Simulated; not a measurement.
# Cr2O2Br2, B3LYP: a self-consistent calculation at fixed positions

Program: an electronic-structure code (development build), plane waves with its own PAW datasets. The cell is strained, with displaced atoms. It was generated, and needn't be a real material.

## Input

Lengths are in Å, energies in eV and positions fractional. Keys for the starting density, mixing and convergence are left out.

```yaml
crystal:
  lattice:
    - [3.737384, -0.060563, 0.017486]
    - [-0.05067, 3.213103, -0.033698]
    - [0.037841, -0.087163, 8.443263]
  atoms:
    - { symbol: Cr, position: [0.232429, 0.234962, 0.105718], spin: 3.0 }
    - { symbol: Cr, position: [0.746973, 0.738523, 0.895973], spin: 3.0 }
    - { symbol: O, position: [0.241861, 0.76601, 0.967237] }
    - { symbol: O, position: [0.744549, 0.250352, 0.045748] }
    - { symbol: Br, position: [0.257444, 0.761736, 0.312552] }
    - { symbol: Br, position: [0.742149, 0.246592, 0.683414] }
kpoints:
  mp_grid: { grid: [5, 6, 2], shift: [0, 0, 0] }
magnetization:
  spin_polarized: true
scf:
  occupations: { method: fermi_dirac }
hamiltonian:
  pseudopotentials: { kind: paw }
  xc: b3lyp
basis:
  ecutwfc: 420
```

## Result

- Free energy: -13497.7528 eV per cell, -2249.6255 eV per atom (its zero depends on the PAW datasets)
- Energy extrapolated to zero smearing: -13497.7528 eV per cell
- Valence electrons: 54
- k-points at the start of the run: 32
- Spin: collinear
- Total spin moment of the cell: about 6.0 μB

Electrons near each atom are the smooth valence density's integral over a sphere (radii in Å: Cr 1.40, O 0.95, Br 1.40). The spheres may overlap, only waves up to 11 Å⁻¹ are summed, and the values aren't ionic charges. The spin moments are the program's own, from other spheres that don't overlap.

| Atom | Electrons | Spin moment, μB |
|---|---|---|
| Cr 1 | 14.13 | 2.35 |
| Cr 2 | 13.82 | 2.43 |
| O 3 | 5.86 | 0.04 |
| O 4 | 5.84 | 0.03 |
| Br 5 | 6.27 | 0.01 |
| Br 6 | 6.24 | 0.00 |

Long-wave Fourier components of the smooth valence density, as its integral over the cell times exp(-iG·r), in electrons:

| h k l | d, Å | Re | Im |
|---|---|---|---|
| 0 0 1 | 8.442 | 27.0 | -0.65 |
| 0 0 2 | 4.221 | 8.42 | -0.97 |
| 1 0 0 | 3.736 | 0.67 | 0.05 |
| 1 0 1 | 3.427 | -15.4 | -0.77 |
| 1 0 -1 | 3.405 | 17.2 | 0.64 |
| 0 1 0 | 3.211 | 1.00 | -0.02 |
| 0 1 -1 | 3.022 | 8.66 | 1.20 |
| 0 1 1 | 2.981 | -7.70 | -0.80 |
| 0 0 3 | 2.814 | 4.03 | -0.50 |
| 1 0 2 | 2.810 | -9.12 | -0.98 |
| 1 0 -2 | 2.785 | 10.0 | 0.88 |
| 0 1 -2 | 2.582 | 23.3 | 1.50 |
| 0 1 2 | 2.531 | -22.2 | -0.68 |
| 1 -1 0 | 2.474 | 4.73 | -1.17 |

This state isn't known to be the ground state. A hybrid can settle in a wrong state on a partly filled d or f shell, so these values are doubtful.
